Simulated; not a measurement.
# Sr4Co4, a composed functional: a self-consistent calculation at fixed positions

Program: an electronic-structure code (development build), plane waves with its own PAW datasets. The cell is a known structure type with other elements put in, at an estimated volume. It was generated, and needn't be a real material.

## Input

Lengths are in Å, energies in eV and positions fractional. Keys for the starting density, mixing and convergence are left out.

```yaml
crystal:
  lattice:
    - [-3.354382, 3.354382, 3.354382]
    - [3.354382, -3.354382, 3.354382]
    - [3.354382, 3.354382, -3.354382]
  atoms:
    - { symbol: Sr, position: [0.0694, 0.0694, 0.0694] }
    - { symbol: Sr, position: [0.5, 0.0, 0.4306] }
    - { symbol: Sr, position: [0.4306, 0.5, 0.0] }
    - { symbol: Sr, position: [0.0, 0.4306, 0.5] }
    - { symbol: Co, position: [0.588, 0.588, 0.588] }
    - { symbol: Co, position: [0.5, 0.0, 0.912] }
    - { symbol: Co, position: [0.912, 0.5, 0.0] }
    - { symbol: Co, position: [0.0, 0.912, 0.5] }
kpoints:
  mp_grid: { grid: [4, 4, 4], shift: [0.5, 0.5, 0.5] }
magnetization:
  spin_polarized: false
scf:
  occupations: { method: fermi_dirac }
  lower_state_search: "off"
hamiltonian:
  pseudopotentials: { kind: paw }
  xc: { exchange: r2scan, correlation: pbe }
basis:
  ecutwfc: 500
```

## Result

- Free energy: -34732.3139 eV per cell, -4341.5392 eV per atom (its zero depends on the PAW datasets)
- Energy extrapolated to zero smearing: -34732.0995 eV per cell
- Valence electrons: 108
- k-points at the start of the run: 7
- Spin: not polarised

Electrons near each atom are the smooth valence density's integral over a sphere (radii in Å: Sr 1.40, Co 1.39). The spheres may overlap, only waves up to 11 Å⁻¹ are summed, and the values aren't ionic charges.

| Atom | Electrons |
|---|---|
| Sr 1 | 8.35 |
| Sr 2 | 8.35 |
| Sr 3 | 8.35 |
| Sr 4 | 8.35 |
| Co 5 | 16.50 |
| Co 6 | 16.50 |
| Co 7 | 16.50 |
| Co 8 | 16.50 |

Long-wave Fourier components of the smooth valence density, as its integral over the cell times exp(-iG·r), in electrons:

| h k l | d, Å | Re | Im |
|---|---|---|---|
| 0 0 1 | 4.744 | 0.00 | 9.83 |
| 0 1 0 | 4.744 | 0.00 | 9.83 |
| 0 1 -1 | 4.744 | 0.00 | -9.83 |
| 1 0 0 | 4.744 | 0.00 | 9.83 |
| 1 0 -1 | 4.744 | 0.00 | 9.83 |
| 1 -1 0 | 4.744 | 0.00 | -9.83 |
| 1 1 -1 | 3.354 | -26.5 | 0.00 |
| 1 -1 1 | 3.354 | -26.5 | 0.00 |
| 1 -1 -1 | 3.354 | -26.5 | 0.00 |
| 0 1 1 | 2.739 | -8.08 | -13.8 |
| 0 1 -2 | 2.739 | -8.08 | -13.8 |
| 0 2 -1 | 2.739 | 8.08 | -13.8 |
| 1 0 1 | 2.739 | -8.08 | -13.8 |
| 1 0 -2 | 2.739 | 8.08 | 13.8 |

This state isn't known to be the ground state.
